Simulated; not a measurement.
# AuCs, a composed functional: a self-consistent calculation at fixed positions

Program: an electronic-structure code (development build), plane waves with its own PAW datasets. The cell matches entry 1510100 of the Crystallography Open Database, at 1.007 times its volume per atom.

## Input

Lengths are in Å, energies in eV and positions fractional. Keys for the starting density, mixing and convergence are left out.

```yaml
crystal:
  lattice:
    - [4.271709, 0.0, 0.0]
    - [0.0, 4.271709, 0.0]
    - [0.0, 0.0, 4.271709]
  atoms:
    - { symbol: Au, position: [0.0, 0.0, 0.0] }
    - { symbol: Cs, position: [0.5, 0.5, 0.5] }
kpoints:
  mp_grid: { grid: [3, 3, 3], shift: [0, 0, 0] }
magnetization:
  spin_polarized: false
scf:
  occupations: { method: fermi_dirac }
hamiltonian:
  pseudopotentials: { kind: paw }
  xc:
    exchange: pbe
    correlation: pbe
    exx: { coeff: 0.319, omega: 0.19 }
basis:
  ecutwfc: 420
```

## Result

The hybrid ran on the mesh above. Its free energy and density were then corrected to a 4×4×4 mesh, by adding the change that a PBE run showed between the two meshes.

- Free energy: -18830.6502 eV per cell, -9415.3251 eV per atom (its zero depends on the PAW datasets)
- Valence electrons: 28
- k-points at the start of the run: 4
- Spin: not polarised

Electrons near each atom are the smooth valence density's integral over a sphere (radii in Å: Au 1.40, Cs 1.40). The spheres may overlap, only waves up to 11 Å⁻¹ are summed, and the values aren't ionic charges.

| Atom | Electrons |
|---|---|
| Au 1 | 17.80 |
| Cs 2 | 6.69 |

Long-wave Fourier components of the smooth valence density, as its integral over the cell times exp(-iG·r), in electrons:

| h k l | d, Å | Re | Im |
|---|---|---|---|
| 0 0 1 | 4.272 | 9.99 | 0.00 |
| 0 1 0 | 4.272 | 9.99 | 0.00 |
| 1 0 0 | 4.272 | 9.99 | 0.00 |
| 0 1 1 | 3.021 | 14.9 | 0.00 |
| 0 1 -1 | 3.021 | 14.9 | 0.00 |
| 1 0 1 | 3.021 | 14.9 | 0.00 |
| 1 0 -1 | 3.021 | 14.9 | 0.00 |
| 1 1 0 | 3.021 | 14.9 | 0.00 |
| 1 -1 0 | 3.021 | 14.9 | 0.00 |
| 1 1 1 | 2.466 | 7.78 | 0.00 |
| 1 1 -1 | 2.466 | 7.78 | 0.00 |
| 1 -1 1 | 2.466 | 7.78 | 0.00 |
| 1 -1 -1 | 2.466 | 7.78 | 0.00 |
| 0 0 2 | 2.136 | 8.82 | 0.00 |

This state isn't known to be the ground state.
